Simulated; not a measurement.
# F5AuSn, r2SCAN50: a self-consistent calculation at fixed positions

Program: an electronic-structure code (development build), plane waves with its own PAW datasets. The cell is a crystal's, with a point defect. It was generated, and needn't be a real material.

## Input

Lengths are in Å, energies in eV and positions fractional. Keys for the starting density, mixing and convergence are left out.

```yaml
crystal:
  lattice:
    - [5.17143, 0.001457, 0.07595]
    - [-2.511933, 4.610421, -0.048832]
    - [0.13937, -2.762642, 4.888709]
  atoms:
    - { symbol: F, position: [0.287208, 0.840132, 0.713707] }
    - { symbol: F, position: [0.583823, 0.433589, 0.697881] }
    - { symbol: F, position: [0.422668, 0.535813, 0.267325] }
    - { symbol: F, position: [0.862652, 0.115584, 0.720164] }
    - { symbol: F, position: [0.124675, 0.876503, 0.288206] }
    - { symbol: Au, position: [0.982211, 0.007764, 0.977827] }
    - { symbol: Sn, position: [0.527297, 0.042415, 0.518653] }
kpoints:
  mp_grid: { grid: [2, 3, 2], shift: [0, 0, 0] }
magnetization:
  spin_polarized: false
scf:
  occupations: { method: fermi_dirac, width: 0.1285 }
hamiltonian:
  pseudopotentials: { kind: paw }
  xc: r2scan50
total_charge: -2
basis:
  ecutwfc: 500
```

## Result

The hybrid ran on the mesh above. Its free energy and density were then corrected to a 4×5×4 mesh, by adding the change that an r2SCAN run showed between the two meshes.

- Free energy: -23224.6996 eV per cell, -3317.8142 eV per atom (its zero depends on the PAW datasets)
- Valence electrons: 70
- k-points at the start of the run: 8
- Spin: not polarised

Electrons near each atom are the smooth valence density's integral over a sphere (radii in Å: F 0.96, Au 1.40, Sn 1.40). The spheres may overlap, only waves up to 11 Å⁻¹ are summed, and the values aren't ionic charges.

| Atom | Electrons |
|---|---|
| F 1 | 6.89 |
| F 2 | 7.01 |
| F 3 | 6.82 |
| F 4 | 6.95 |
| F 5 | 6.83 |
| Au 6 | 17.96 |
| Sn 7 | 13.72 |

Long-wave Fourier components of the smooth valence density, as its integral over the cell times exp(-iG·r), in electrons:

| h k l | d, Å | Re | Im |
|---|---|---|---|
| 0 0 1 | 4.879 | -2.33 | 8.99 |
| 1 0 0 | 4.423 | 0.70 | -2.00 |
| 0 1 -1 | 4.316 | -2.62 | -6.04 |
| 1 -1 0 | 4.264 | 6.90 | -1.42 |
| 0 1 0 | 4.008 | 24.5 | 1.04 |
| 1 -1 1 | 3.847 | 21.5 | -1.05 |
| 1 0 -1 | 3.727 | 32.4 | 1.00 |
| 1 0 1 | 2.958 | 12.1 | 0.23 |
| 1 -1 -1 | 2.812 | 19.5 | 9.52 |
| 0 1 -2 | 2.783 | 19.9 | -8.37 |
| 1 1 -1 | 2.653 | 7.32 | -5.83 |
| 1 -2 1 | 2.623 | 0.73 | 1.93 |
| 2 -1 0 | 2.582 | 6.62 | 7.01 |
| 0 1 1 | 2.541 | 8.90 | 6.19 |

This state isn't known to be the ground state.
